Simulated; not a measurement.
# YCl6LiHo2, PBE: a self-consistent calculation at fixed positions

Program: an electronic-structure code (development build), plane waves with its own PAW datasets. The cell is a known structure type with other elements put in, then strained and with its atoms displaced. It was generated, and needn't be a real material.

## Input

Lengths are in Å, energies in eV and positions fractional. Keys for the starting density, mixing and convergence are left out.

```yaml
crystal:
  lattice:
    - [-0.002908, 5.063403, 5.056099]
    - [5.061774, 0.000373, 5.052818]
    - [5.070011, 5.06836, -0.007864]
  atoms:
    - { symbol: "Y", position: [0.992788, 0.995783, 0.999248] }
    - { symbol: Cl, position: [0.750974, 0.24844, 0.237174] }
    - { symbol: Cl, position: [0.246983, 0.751114, 0.25069] }
    - { symbol: Cl, position: [0.247269, 0.748187, 0.750016] }
    - { symbol: Cl, position: [0.746107, 0.253787, 0.74797] }
    - { symbol: Cl, position: [0.246762, 0.255824, 0.745058] }
    - { symbol: Cl, position: [0.738892, 0.754151, 0.249279] }
    - { symbol: Li, position: [0.495599, 0.489135, 0.509898] }
    - { symbol: Ho, position: [0.247676, 0.252341, 0.254161] }
    - { symbol: Ho, position: [0.743185, 0.74535, 0.74548] }
kpoints:
  mp_grid: { grid: [3, 3, 3], shift: [0.0, 0.0, 0.0] }
magnetization:
  spin_polarized: false
scf:
  occupations: { method: fermi_dirac }
  lower_state_search: "off"
hamiltonian:
  pseudopotentials: { kind: paw }
  xc: pbe
basis:
  ecutwfc: 420
```

## Result

- Free energy: -33180.6156 eV per cell, -3318.0616 eV per atom (its zero depends on the PAW datasets)
- Energy extrapolated to zero smearing: -33179.8775 eV per cell
- Valence electrons: 98
- k-points at the start of the run: 14
- Spin: not polarised

Electrons near each atom are the smooth valence density's integral over a sphere (radii in Å: Y 1.40, Cl 1.28, Li 1.40, Ho 1.40). The spheres may overlap, only waves up to 11 Å⁻¹ are summed, and the values aren't ionic charges.

| Atom | Electrons |
|---|---|
| Y 1 | 9.11 |
| Cl 2 | 6.27 |
| Cl 3 | 6.25 |
| Cl 4 | 6.27 |
| Cl 5 | 6.27 |
| Cl 6 | 6.25 |
| Cl 7 | 6.27 |
| Li 8 | 2.70 |
| Ho 9 | 18.88 |
| Ho 10 | 18.88 |

Long-wave Fourier components of the smooth valence density, as its integral over the cell times exp(-iG·r), in electrons:

| h k l | d, Å | Re | Im |
|---|---|---|---|
| 0 0 1 | 5.855 | 5.41 | 0.21 |
| 1 0 0 | 5.848 | 5.47 | 0.28 |
| 1 1 1 | 5.843 | 8.55 | 0.66 |
| 0 1 0 | 5.843 | 5.21 | 0.06 |
| 0 1 1 | 5.067 | -13.3 | -0.87 |
| 1 0 1 | 5.066 | -13.4 | 0.20 |
| 1 1 0 | 5.058 | -13.4 | -0.34 |
| 1 1 2 | 3.584 | 29.7 | 1.06 |
| 1 0 -1 | 3.584 | 29.8 | 1.51 |
| 0 1 -1 | 3.581 | 29.8 | 0.94 |
| 1 -1 0 | 3.581 | 29.8 | 1.08 |
| 2 1 1 | 3.578 | 29.6 | 2.48 |
| 1 2 1 | 3.576 | 29.6 | 1.57 |
| 0 1 2 | 3.058 | 4.85 | 0.27 |

This state isn't known to be the ground state.
